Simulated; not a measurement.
# Nb2La3N6, PBE: a self-consistent calculation at fixed positions

Program: an electronic-structure code (development build), plane waves with its own PAW datasets. The cell is strained, with displaced atoms. It was generated, and needn't be a real material.

## Input

Lengths are in Å, energies in eV and positions fractional. Keys for the starting density, mixing and convergence are left out.

```yaml
crystal:
  lattice:
    - [-0.010233, 4.124775, -0.00254]
    - [4.130284, -0.010233, -0.012307]
    - [2.090498, 2.06356, -10.201462]
  atoms:
    - { symbol: Nb, position: [0.383971, 0.425599, 0.201631], spin: 1.0 }
    - { symbol: Nb, position: [0.609665, 0.617277, 0.791852], spin: 1.0 }
    - { symbol: La, position: [0.993101, 0.013074, 0.99708] }
    - { symbol: La, position: [0.834171, 0.807072, 0.346181] }
    - { symbol: La, position: [0.219426, 0.19545, 0.650867] }
    - { symbol: "N", position: [0.319159, 0.324983, 0.393045] }
    - { symbol: "N", position: [0.702328, 0.712823, 0.602799] }
    - { symbol: "N", position: [0.927086, 0.41108, 0.173846] }
    - { symbol: "N", position: [0.409577, 0.908, 0.169988] }
    - { symbol: "N", position: [0.087317, 0.584172, 0.827109] }
    - { symbol: "N", position: [0.587371, 0.074342, 0.830235] }
kpoints:
  mp_grid: { grid: [5, 5, 2], shift: [0.5, 0.5, 0.5] }
magnetization:
  spin_polarized: true
scf:
  occupations: { method: fermi_dirac, width: 0.0119 }
hamiltonian:
  pseudopotentials: { kind: paw }
  xc: pbe
basis:
  ecutwfc: 420
```

## Result

- Free energy: -30172.8751 eV per cell, -2742.9886 eV per atom (its zero depends on the PAW datasets)
- Energy extrapolated to zero smearing: -30172.8739 eV per cell
- Valence electrons: 89
- k-points at the start of the run: 25
- Spin: collinear
- Total spin moment of the cell: about 0.1 μB

Electrons near each atom are the smooth valence density's integral over a sphere (radii in Å: Nb 1.40, La 1.40, N 1.02). The spheres may overlap, only waves up to 11 Å⁻¹ are summed, and the values aren't ionic charges. The spin moments are the program's own, from other spheres that don't overlap.

| Atom | Electrons | Spin moment, μB |
|---|---|---|
| Nb 1 | 12.06 | 0.02 |
| Nb 2 | 11.99 | 0.00 |
| La 3 | 8.22 | 0.00 |
| La 4 | 8.21 | 0.01 |
| La 5 | 8.22 | 0.00 |
| N 6 | 4.79 | 0.00 |
| N 7 | 4.81 | 0.00 |
| N 8 | 4.94 | 0.00 |
| N 9 | 4.94 | 0.00 |
| N 10 | 4.91 | 0.00 |
| N 11 | 4.92 | 0.00 |

Long-wave Fourier components of the smooth valence density, as its integral over the cell times exp(-iG·r), in electrons:

| h k l | d, Å | Re | Im |
|---|---|---|---|
| 0 0 1 | 10.194 | 6.82 | 0.11 |
| 0 0 2 | 5.097 | -22.2 | -0.39 |
| 0 1 1 | 4.053 | -3.00 | 1.77 |
| 1 0 1 | 4.044 | -4.61 | -1.58 |
| 0 1 0 | 4.043 | -6.89 | 2.07 |
| 1 0 0 | 4.042 | -5.78 | -0.94 |
| 0 1 2 | 3.539 | 7.67 | -1.54 |
| 1 0 2 | 3.528 | 5.17 | 2.01 |
| 1 0 -1 | 3.524 | 8.84 | 1.38 |
| 0 1 -1 | 3.520 | 7.01 | -1.99 |
| 0 0 3 | 3.398 | -9.32 | 0.03 |
| 1 -1 0 | 2.926 | 17.5 | 2.40 |
| 1 1 1 | 2.911 | 17.2 | -3.94 |
| 0 1 3 | 2.910 | 14.5 | -0.73 |

This state isn't known to be the ground state.
